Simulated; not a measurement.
# Ag8Te4, r2SCAN: a self-consistent calculation at fixed positions

Program: an electronic-structure code (development build), plane waves with its own PAW datasets. The cell is disordered. It was generated, and needn't be a real material.

## Input

Lengths are in Å, energies in eV and positions fractional. Keys for the starting density, mixing and convergence are left out.

```yaml
crystal:
  lattice:
    - [6.438159, -0.794706, -0.20953]
    - [0.050337, 6.726113, 0.127449]
    - [-1.412918, -0.647938, 6.3166]
  atoms:
    - { symbol: Ag, position: [0.609811, 0.422661, 0.763032] }
    - { symbol: Ag, position: [0.695581, 0.024273, 0.639489] }
    - { symbol: Ag, position: [0.088192, 0.600653, 0.176854] }
    - { symbol: Ag, position: [0.816752, 0.211017, 0.099306] }
    - { symbol: Ag, position: [0.007872, 0.766402, 0.789032] }
    - { symbol: Ag, position: [0.332539, 0.075642, 0.795472] }
    - { symbol: Ag, position: [0.404515, 0.941771, 0.221692] }
    - { symbol: Ag, position: [0.378654, 0.346202, 0.330165] }
    - { symbol: Te, position: [0.967386, 0.931618, 0.381967] }
    - { symbol: Te, position: [0.811947, 0.502174, 0.43177] }
    - { symbol: Te, position: [0.671539, 0.798038, 0.988313] }
    - { symbol: Te, position: [0.036205, 0.347828, 0.794022] }
kpoints:
  mp_grid: { grid: [3, 3, 3], shift: [0.5, 0.5, 0.5] }
magnetization:
  spin_polarized: false
scf:
  occupations: { method: gaussian, width: 0.2315 }
  lower_state_search: "off"
hamiltonian:
  pseudopotentials: { kind: paw }
  xc: r2scan
basis:
  ecutwfc: 500
```

## Result

- Free energy: -88806.4629 eV per cell, -7400.5386 eV per atom (its zero depends on the PAW datasets)
- Energy extrapolated to zero smearing: -88806.4044 eV per cell
- Valence electrons: 216
- k-points at the start of the run: 14
- Spin: not polarised

Electrons near each atom are the smooth valence density's integral over a sphere (radii in Å: Ag 1.40, Te 1.40). The spheres may overlap, only waves up to 11 Å⁻¹ are summed, and the values aren't ionic charges.

| Atom | Electrons |
|---|---|
| Ag 1 | 18.13 |
| Ag 2 | 18.12 |
| Ag 3 | 18.15 |
| Ag 4 | 18.10 |
| Ag 5 | 18.16 |
| Ag 6 | 18.04 |
| Ag 7 | 18.01 |
| Ag 8 | 17.98 |
| Te 9 | 14.15 |
| Te 10 | 14.22 |
| Te 11 | 14.21 |
| Te 12 | 14.17 |

Long-wave Fourier components of the smooth valence density, as the integral over the cell of the density times exp(-iG·r), in electrons:

| h k l | d, Å | Re | Im |
|---|---|---|---|
| 0 1 0 | 6.639 | 10.4 | -8.05 |
| 0 0 1 | 6.282 | 10.5 | 5.30 |
| 1 0 0 | 6.248 | 10.3 | 21.0 |
| 1 0 -1 | 5.104 | 19.4 | -3.01 |
| 1 -1 0 | 4.904 | -18.0 | -24.9 |
| 0 1 -1 | 4.847 | -4.70 | 0.27 |
| 0 1 1 | 4.324 | 8.85 | 13.1 |
| 1 1 0 | 4.263 | -15.8 | 18.6 |
| 1 -1 -1 | 4.089 | -32.1 | 0.65 |
| 1 1 -1 | 4.005 | -11.9 | -9.20 |
| 1 0 1 | 3.968 | -12.9 | -3.34 |
| 1 -1 1 | 3.675 | -4.35 | 24.7 |
| 0 2 0 | 3.320 | 17.5 | 24.1 |
| 1 1 1 | 3.188 | -2.05 | -14.9 |

This state isn't known to be the ground state.
